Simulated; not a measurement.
# Lu2Sc2S6, PBE: a self-consistent calculation at fixed positions

Program: an electronic-structure code (development build), plane waves with its own PAW datasets. The cell is a known structure type with other elements put in, at an estimated volume. It was generated, and needn't be a real material.

## Input

Lengths are in Å, energies in eV and positions fractional. Keys for the starting density, mixing and convergence are left out.

```yaml
crystal:
  lattice:
    - [3.738077, 0.0, 0.0]
    - [1.869039, -6.035749, 0.0]
    - [0.0, 0.0, -9.150813]
  atoms:
    - { symbol: Lu, position: [0.7484, 0.5032, 0.75] }
    - { symbol: Lu, position: [0.2516, 0.4968, 0.25] }
    - { symbol: Sc, position: [0.0, 0.0, 0.0] }
    - { symbol: Sc, position: [0.0, 0.0, 0.5] }
    - { symbol: S, position: [0.35889, 0.28222, 0.9397] }
    - { symbol: S, position: [0.64111, 0.71778, 0.4397] }
    - { symbol: S, position: [0.64111, 0.71778, 0.0603] }
    - { symbol: S, position: [0.35889, 0.28222, 0.5603] }
    - { symbol: S, position: [0.08026, 0.83948, 0.75] }
    - { symbol: S, position: [0.91974, 0.16052, 0.25] }
kpoints:
  mp_grid: { grid: [5, 3, 2], shift: [0.0, 0.0, 0.0] }
magnetization:
  spin_polarized: false
scf:
  occupations: { method: fermi_dirac, width: 0.0717 }
  lower_state_search: "off"
hamiltonian:
  pseudopotentials: { kind: paw }
  xc: pbe
basis:
  ecutwfc: 420
```

## Result

- Free energy: -39168.0091 eV per cell, -3916.8009 eV per atom (its zero depends on the PAW datasets)
- Energy extrapolated to zero smearing: -39168.0087 eV per cell
- Valence electrons: 108
- k-points at the start of the run: 16
- Spin: not polarised

Electrons near each atom are the smooth valence density's integral over a sphere (radii in Å: Lu 1.40, Sc 1.40, S 1.32). The spheres may overlap, only waves up to 11 Å⁻¹ are summed, and the values aren't ionic charges.

| Atom | Electrons |
|---|---|
| Lu 1 | 22.70 |
| Lu 2 | 22.70 |
| Sc 3 | 9.64 |
| Sc 4 | 9.64 |
| S 5 | 5.38 |
| S 6 | 5.38 |
| S 7 | 5.38 |
| S 8 | 5.38 |
| S 9 | 5.47 |
| S 10 | 5.47 |

Long-wave Fourier components of the smooth valence density, as its integral over the cell times exp(-iG·r), in electrons:

| h k l | d, Å | Re | Im |
|---|---|---|---|
| 0 1 0 | 6.036 | -24.6 | 0.00 |
| 0 1 1 | 5.038 | -2.04 | 0.00 |
| 0 1 -1 | 5.038 | 2.04 | 0.00 |
| 0 0 2 | 4.575 | -20.9 | 0.00 |
| 0 1 2 | 3.646 | 46.4 | 0.00 |
| 0 1 -2 | 3.646 | 46.4 | 0.00 |
| 1 1 0 | 3.571 | 11.1 | 0.00 |
| 1 0 0 | 3.571 | 11.1 | 0.00 |
| 1 1 1 | 3.326 | 29.5 | 0.00 |
| 1 1 -1 | 3.326 | -29.5 | 0.00 |
| 1 0 1 | 3.326 | -29.5 | 0.00 |
| 1 0 -1 | 3.326 | 29.5 | 0.00 |
| 0 2 0 | 3.018 | 34.7 | 0.00 |
| 0 2 1 | 2.866 | -4.51 | 0.00 |

This state isn't known to be the ground state.
